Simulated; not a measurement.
# FeB7N8, r2SCAN: a self-consistent calculation at fixed positions

Program: an electronic-structure code (development build), plane waves with its own PAW datasets. The cell is a crystal's, with a point defect. It was generated, and needn't be a real material.

## Input

Lengths are in Å, energies in eV and positions fractional. Keys for the starting density, mixing and convergence are left out.

```yaml
crystal:
  lattice:
    - [0.0, 3.58425729, 3.58425729]
    - [3.58425729, 0.0, 3.58425729]
    - [3.58425729, 3.58425729, 0.0]
  atoms:
    - { symbol: Fe, position: [0.0, 0.0, 0.0], spin: 5.0 }
    - { symbol: B, position: [0.0, 0.0, 0.5] }
    - { symbol: B, position: [0.0, 0.5, 0.0] }
    - { symbol: B, position: [0.0, 0.5, 0.5] }
    - { symbol: B, position: [0.5, 0.0, 0.0] }
    - { symbol: B, position: [0.5, 0.0, 0.5] }
    - { symbol: B, position: [0.5, 0.5, 0.0] }
    - { symbol: B, position: [0.5, 0.5, 0.5] }
    - { symbol: "N", position: [0.128364165, 0.128364165, 0.128364165] }
    - { symbol: "N", position: [0.128364165, 0.128364165, 0.614907505] }
    - { symbol: "N", position: [0.128364165, 0.614907505, 0.128364165] }
    - { symbol: "N", position: [0.125, 0.625, 0.625] }
    - { symbol: "N", position: [0.614907505, 0.128364165, 0.128364165] }
    - { symbol: "N", position: [0.625, 0.125, 0.625] }
    - { symbol: "N", position: [0.625, 0.625, 0.125] }
    - { symbol: "N", position: [0.625, 0.625, 0.625] }
kpoints:
  mp_grid: { grid: [4, 4, 4], shift: [0.0, 0.0, 0.0] }
magnetization:
  spin_polarized: true
scf:
  occupations: { method: gaussian, width: 0.0455 }
hamiltonian:
  pseudopotentials: { kind: paw }
  xc: r2scan
basis:
  ecutwfc: 500
```

## Result

- Free energy: -8670.8778 eV per cell, -541.9299 eV per atom (its zero depends on the PAW datasets)
- Energy extrapolated to zero smearing: -8670.8770 eV per cell
- Valence electrons: 77
- k-points at the start of the run: 8
- Spin: collinear
- Total spin moment of the cell: about 1.0 μB

Electrons near each atom are the smooth valence density's integral over a sphere (radii in Å: Fe 1.40, B 1.15, N 1.02). The spheres may overlap, only waves up to 11 Å⁻¹ are summed, and the values aren't ionic charges. The spin moments are the program's own, from other spheres that don't overlap.

| Atom | Electrons | Spin moment, μB |
|---|---|---|
| Fe 1 | 20.13 | 0.56 |
| B 2 | 4.48 | 0.01 |
| B 3 | 4.48 | 0.01 |
| B 4 | 4.48 | 0.01 |
| B 5 | 4.48 | 0.01 |
| B 6 | 4.48 | 0.01 |
| B 7 | 4.48 | 0.01 |
| B 8 | 4.40 | 0.00 |
| N 9 | 5.82 | 0.00 |
| N 10 | 5.82 | 0.00 |
| N 11 | 5.82 | 0.00 |
| N 12 | 5.58 | 0.01 |
| N 13 | 5.82 | 0.00 |
| N 14 | 5.58 | 0.01 |
| N 15 | 5.58 | 0.01 |
| N 16 | 5.58 | 0.01 |

Long-wave Fourier components of the smooth valence density, as its integral over the cell times exp(-iG·r), in electrons:

| h k l | d, Å | Re | Im |
|---|---|---|---|
| 0 0 1 | 4.139 | 11.0 | -0.42 |
| 0 1 0 | 4.139 | 11.0 | -0.42 |
| 1 0 0 | 4.139 | 11.0 | -0.42 |
| 1 1 1 | 4.139 | 11.0 | 0.42 |
| 0 1 1 | 3.584 | 10.2 | 0.00 |
| 1 0 1 | 3.584 | 10.2 | 0.00 |
| 1 1 0 | 3.584 | 10.2 | 0.00 |
| 0 1 -1 | 2.534 | 9.43 | 0.00 |
| 1 0 -1 | 2.534 | 9.43 | 0.00 |
| 1 1 2 | 2.534 | 9.43 | 0.00 |
| 1 2 1 | 2.534 | 9.43 | 0.00 |
| 1 -1 0 | 2.534 | 9.43 | 0.00 |
| 2 1 1 | 2.534 | 9.43 | 0.00 |
| 0 1 2 | 2.161 | 8.42 | 0.07 |

This state isn't known to be the ground state.
